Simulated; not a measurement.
# CdO2, B3LYP: a self-consistent calculation at fixed positions

Program: an electronic-structure code (development build), plane waves with its own PAW datasets. The cell is a known structure type with other elements put in, then strained and with its atoms displaced. It was generated, and needn't be a real material.

## Input

Lengths are in Å, energies in eV and positions fractional. Keys for the starting density, mixing and convergence are left out.

```yaml
crystal:
  lattice:
    - [-0.005565, 2.672712, 2.663617]
    - [2.631789, 0.029263, 2.628789]
    - [2.622862, 2.628957, 0.03819]
  atoms:
    - { symbol: Cd, position: [0.002497, 0.981769, 0.009297] }
    - { symbol: O, position: [0.270975, 0.272283, 0.218689] }
    - { symbol: O, position: [0.789437, 0.723908, 0.756119] }
kpoints:
  mp_grid: { grid: [4, 4, 4], shift: [0, 0, 0] }
magnetization:
  spin_polarized: false
scf:
  occupations: { method: fermi_dirac, width: 0.0198 }
hamiltonian:
  pseudopotentials: { kind: paw }
  xc: b3lyp
basis:
  ecutwfc: 420
```

## Result

The hybrid ran on the mesh above. Its free energy and density were then corrected to a 6×6×6 mesh, by adding the change that a BLYP run showed between the two meshes.

- Free energy: -9400.6546 eV per cell, -3133.5515 eV per atom (its zero depends on the PAW datasets)
- Valence electrons: 32
- k-points at the start of the run: 36
- Spin: not polarised

Electrons near each atom are the smooth valence density's integral over a sphere (radii in Å: Cd 1.40, O 0.95). The spheres may overlap, only waves up to 11 Å⁻¹ are summed, and the values aren't ionic charges.

| Atom | Electrons |
|---|---|
| Cd 1 | 18.82 |
| O 2 | 5.46 |
| O 3 | 5.46 |

Long-wave Fourier components of the smooth valence density, as its integral over the cell times exp(-iG·r), in electrons:

| h k l | d, Å | Re | Im |
|---|---|---|---|
| 1 0 0 | 3.070 | 14.1 | -0.34 |
| 1 1 1 | 3.062 | 13.4 | 0.54 |
| 0 1 0 | 3.017 | 12.1 | 1.50 |
| 0 0 1 | 3.003 | 14.4 | -0.68 |
| 1 0 1 | 2.635 | 4.30 | -0.03 |
| 0 1 1 | 2.630 | 4.30 | -0.04 |
| 1 1 0 | 2.626 | 4.32 | 2.63 |
| 2 1 1 | 1.887 | 13.9 | -1.32 |
| 1 -1 0 | 1.867 | 13.6 | -2.14 |
| 1 2 1 | 1.860 | 13.6 | 0.87 |
| 1 0 -1 | 1.857 | 13.4 | -1.01 |
| 1 1 2 | 1.857 | 13.7 | -0.26 |
| 0 1 -1 | 1.835 | 13.2 | 1.10 |
| 2 0 1 | 1.603 | 5.77 | -0.26 |

This state isn't known to be the ground state.
